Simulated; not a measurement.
# Y2Ge2K2S8, BLYP: a self-consistent calculation at fixed positions

Program: an electronic-structure code (development build), plane waves with its own PAW datasets. The cell matches entry 1563693 of the Crystallography Open Database, at 1.046 times its volume per atom.

## Input

Lengths are in Å, energies in eV and positions fractional. Keys for the starting density, mixing and convergence are left out.

```yaml
crystal:
  lattice:
    - [6.52497, 0.0, 0.0]
    - [0.0, 6.741183, 0.0]
    - [-2.711557, 0.0, 8.310749]
  atoms:
    - { symbol: "Y", position: [0.23042, 0.48217, 0.55148] }
    - { symbol: "Y", position: [0.76958, 0.98217, 0.44852] }
    - { symbol: Ge, position: [0.77893, 0.51702, 0.67611] }
    - { symbol: Ge, position: [0.22107, 0.01702, 0.32389] }
    - { symbol: K, position: [0.26569, 0.5009, 0.06317] }
    - { symbol: K, position: [0.73431, 0.0009, 0.93683] }
    - { symbol: S, position: [0.5771, 0.5186, 0.83662] }
    - { symbol: S, position: [0.4229, 0.0186, 0.16338] }
    - { symbol: S, position: [0.0282, 0.75584, 0.7201] }
    - { symbol: S, position: [0.9718, 0.25584, 0.2799] }
    - { symbol: S, position: [0.9861, 0.24658, 0.70269] }
    - { symbol: S, position: [0.0139, 0.74658, 0.29731] }
    - { symbol: S, position: [0.56673, 0.5804, 0.42636] }
    - { symbol: S, position: [0.43327, 0.0804, 0.57364] }
kpoints:
  mp_grid: { grid: [3, 3, 2], shift: [0.0, 0.5, 0.0] }
magnetization:
  spin_polarized: false
scf:
  occupations: { method: fermi_dirac }
  lower_state_search: "off"
hamiltonian:
  pseudopotentials: { kind: paw }
  xc: blyp
basis:
  ecutwfc: 420
```

## Result

- Free energy: -26690.9616 eV per cell, -1906.4973 eV per atom (its zero depends on the PAW datasets)
- Energy extrapolated to zero smearing: -26690.9616 eV per cell
- Valence electrons: 116
- k-points at the start of the run: 8
- Spin: not polarised

Electrons near each atom are the smooth valence density's integral over a sphere (radii in Å: Y 1.40, Ge 1.40, K 1.40, S 1.32). The spheres may overlap, only waves up to 11 Å⁻¹ are summed, and the values aren't ionic charges.

| Atom | Electrons |
|---|---|
| Y 1 | 8.73 |
| Y 2 | 8.73 |
| Ge 3 | 13.41 |
| Ge 4 | 13.41 |
| K 5 | 7.81 |
| K 6 | 7.81 |
| S 7 | 5.38 |
| S 8 | 5.38 |
| S 9 | 5.39 |
| S 10 | 5.39 |
| S 11 | 5.40 |
| S 12 | 5.40 |
| S 13 | 5.40 |
| S 14 | 5.40 |

Long-wave Fourier components of the smooth valence density, as its integral over the cell times exp(-iG·r), in electrons:

| h k l | d, Å | Re | Im |
|---|---|---|---|
| 0 0 1 | 8.311 | -24.4 | 0.00 |
| 1 0 0 | 6.203 | 6.93 | 0.00 |
| 1 0 -1 | 5.931 | 16.7 | 0.00 |
| 0 1 1 | 5.235 | -0.85 | -24.7 |
| 0 1 -1 | 5.235 | 0.85 | 24.7 |
| 1 1 0 | 4.565 | -3.90 | -1.59 |
| 1 -1 0 | 4.565 | 3.90 | -1.59 |
| 1 1 -1 | 4.453 | 4.81 | 9.80 |
| 1 -1 -1 | 4.453 | -4.81 | 9.80 |
| 1 0 1 | 4.364 | -27.0 | 0.00 |
| 0 0 2 | 4.155 | -6.27 | 0.00 |
| 1 0 -2 | 4.088 | -11.0 | 0.00 |
| 1 1 1 | 3.664 | 1.92 | 7.53 |
| 1 -1 1 | 3.664 | -1.92 | 7.53 |

This state isn't known to be the ground state.
